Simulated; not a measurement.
# Ge2Zr2I8, a composed functional: a self-consistent calculation at fixed positions

Program: an electronic-structure code (development build), plane waves with its own PAW datasets. The cell is a known structure type with other elements put in, at an estimated volume. It was generated, and needn't be a real material.

## Input

Lengths are in Å, energies in eV and positions fractional. Keys for the starting density, mixing and convergence are left out.

```yaml
crystal:
  lattice:
    - [0.0, 7.01252, 0.0]
    - [7.01252, 0.0, 0.0]
    - [3.50626, 3.50626, -7.569974]
  atoms:
    - { symbol: Ge, position: [0.0, 0.0, 0.0] }
    - { symbol: Ge, position: [0.75, 0.25, 0.5] }
    - { symbol: Zr, position: [0.5, 0.5, 0.0] }
    - { symbol: Zr, position: [0.25, 0.75, 0.5] }
    - { symbol: I, position: [0.257, 0.3509, 0.8338] }
    - { symbol: I, position: [0.1009, 0.1592, 0.3338] }
    - { symbol: I, position: [0.9092, 0.8153, 0.8338] }
    - { symbol: I, position: [0.5653, 0.507, 0.3338] }
    - { symbol: I, position: [0.493, 0.8991, 0.6662] }
    - { symbol: I, position: [0.6491, 0.0908, 0.1662] }
    - { symbol: I, position: [0.8408, 0.4347, 0.6662] }
    - { symbol: I, position: [0.1847, 0.743, 0.1662] }
kpoints:
  mp_grid: { grid: [3, 3, 3], shift: [0.0, 0.0, 0.0] }
magnetization:
  spin_polarized: false
scf:
  occupations: { method: fermi_dirac, width: 0.0539 }
  lower_state_search: "off"
hamiltonian:
  pseudopotentials: { kind: paw }
  xc: { exchange: r2scan, correlation: pbesol }
basis:
  ecutwfc: 500
```

## Result

- Free energy: -77322.6893 eV per cell, -6443.5574 eV per atom (its zero depends on the PAW datasets)
- Energy extrapolated to zero smearing: -77322.6345 eV per cell
- Valence electrons: 188
- k-points at the start of the run: 6
- Spin: not polarised

Electrons near each atom are the smooth valence density's integral over a sphere (radii in Å: Ge 1.40, Zr 1.40, I 1.40). The spheres may overlap, only waves up to 11 Å⁻¹ are summed, and the values aren't ionic charges.

| Atom | Electrons |
|---|---|
| Ge 1 | 13.02 |
| Ge 2 | 13.02 |
| Zr 3 | 9.80 |
| Zr 4 | 9.80 |
| I 5 | 15.20 |
| I 6 | 15.20 |
| I 7 | 15.20 |
| I 8 | 15.20 |
| I 9 | 15.20 |
| I 10 | 15.20 |
| I 11 | 15.20 |
| I 12 | 15.20 |

Long-wave Fourier components of the smooth valence density, as its integral over the cell times exp(-iG·r), in electrons:

| h k l | d, Å | Re | Im |
|---|---|---|---|
| 0 1 0 | 6.363 | 3.20 | -3.20 |
| 0 1 1 | 6.363 | 3.20 | 3.20 |
| 1 0 0 | 6.363 | 3.20 | 3.20 |
| 1 0 1 | 6.363 | 3.20 | -3.20 |
| 1 1 0 | 4.148 | 35.3 | 0.00 |
| 1 1 2 | 4.148 | 35.3 | 0.00 |
| 1 -1 1 | 4.148 | 35.3 | 0.00 |
| 1 -1 -1 | 4.148 | 35.3 | 0.00 |
| 0 1 2 | 4.096 | 17.7 | -17.7 |
| 0 1 -1 | 4.096 | 17.7 | 17.7 |
| 1 0 2 | 4.096 | 17.7 | 17.7 |
| 1 0 -1 | 4.096 | 17.7 | -17.7 |
| 0 0 2 | 3.785 | -11.0 | 0.00 |
| 0 2 1 | 3.506 | -36.3 | 0.00 |

This state isn't known to be the ground state.
